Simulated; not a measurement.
# Cl8Bi2PdHg2, r2SCAN +U: a self-consistent calculation at fixed positions

Program: an electronic-structure code (development build), plane waves with its own PAW datasets. The cell is a known structure type with other elements put in, at an estimated volume. It was generated, and needn't be a real material.

## Input

Lengths are in Å, energies in eV and positions fractional. Keys for the starting density, mixing and convergence are left out.

```yaml
crystal:
  lattice:
    - [5.693797, 3.372765, 0.0]
    - [5.693797, -3.372765, 0.0]
    - [3.234797, 0.0, -9.226799]
  atoms:
    - { symbol: Cl, position: [0.9177, 0.9177, 0.695] }
    - { symbol: Cl, position: [0.0823, 0.0823, 0.305] }
    - { symbol: Bi, position: [0.3982, 0.3982, 0.8356] }
    - { symbol: Bi, position: [0.6018, 0.6018, 0.1644] }
    - { symbol: Pd, position: [0.0, 0.0, 0.0] }
    - { symbol: Cl, position: [0.3494, 0.3494, 0.494] }
    - { symbol: Cl, position: [0.6506, 0.6506, 0.506] }
    - { symbol: Hg, position: [0.134, 0.134, 0.5993] }
    - { symbol: Hg, position: [0.866, 0.866, 0.4007] }
    - { symbol: Cl, position: [0.8965, 0.3759, 0.8711] }
    - { symbol: Cl, position: [0.6241, 0.1035, 0.1289] }
    - { symbol: Cl, position: [0.1035, 0.6241, 0.1289] }
    - { symbol: Cl, position: [0.3759, 0.8965, 0.8711] }
kpoints:
  mp_grid: { grid: [3, 3, 2], shift: [0.0, 0.0, 0.0] }
magnetization:
  spin_polarized: false
scf:
  occupations: { method: methfessel_paxton, width: 0.052 }
  lower_state_search: "off"
hamiltonian:
  pseudopotentials: { kind: paw }
  xc: r2scan
  hubbard:
    projectors: all-electron-ortho-atomic
    sites: [{ species: Pd, l: d, u_eff: 0.78 }]
basis:
  ecutwfc: 500
```

## Result

- Free energy: -68136.5784 eV per cell, -5241.2753 eV per atom (its zero depends on the PAW datasets)
- Energy extrapolated to zero smearing: -68136.5780 eV per cell
- Valence electrons: 144
- k-points at the start of the run: 8
- Spin: not polarised

Electrons near each atom are the smooth valence density's integral over a sphere (radii in Å: Cl 1.28, Bi 1.40, Pd 1.40, Hg 1.40). The spheres may overlap, only waves up to 11 Å⁻¹ are summed, and the values aren't ionic charges.

| Atom | Electrons |
|---|---|
| Cl 1 | 6.21 |
| Cl 2 | 6.21 |
| Bi 3 | 12.50 |
| Bi 4 | 12.50 |
| Pd 5 | 17.47 |
| Cl 6 | 6.21 |
| Cl 7 | 6.21 |
| Hg 8 | 18.56 |
| Hg 9 | 18.56 |
| Cl 10 | 6.21 |
| Cl 11 | 6.21 |
| Cl 12 | 6.21 |
| Cl 13 | 6.21 |

Eigenvalues of the Hubbard occupation matrices (for one spin):

- Pd 5 4d: 0.60 0.98 0.98 0.99 0.99

Long-wave Fourier components of the smooth valence density, as its integral over the cell times exp(-iG·r), in electrons:

| h k l | d, Å | Re | Im |
|---|---|---|---|
| 0 0 1 | 9.227 | 1.13 | 0.00 |
| 1 0 0 | 5.713 | 23.6 | 0.00 |
| 0 1 0 | 5.713 | 23.6 | 0.00 |
| 1 1 1 | 5.502 | 29.3 | 0.00 |
| 1 1 0 | 5.373 | 17.4 | 0.00 |
| 0 1 1 | 5.292 | 13.4 | 0.00 |
| 1 0 1 | 5.292 | 13.4 | 0.00 |
| 0 0 2 | 4.613 | 15.9 | 0.00 |
| 0 1 -1 | 4.515 | -28.2 | 0.00 |
| 1 0 -1 | 4.515 | -28.2 | 0.00 |
| 1 1 2 | 4.267 | -19.0 | 0.00 |
| 1 1 -1 | 4.092 | 11.9 | 0.00 |
| 0 1 2 | 3.944 | 9.60 | 0.00 |
| 1 0 2 | 3.944 | 9.60 | 0.00 |

This state isn't known to be the ground state.
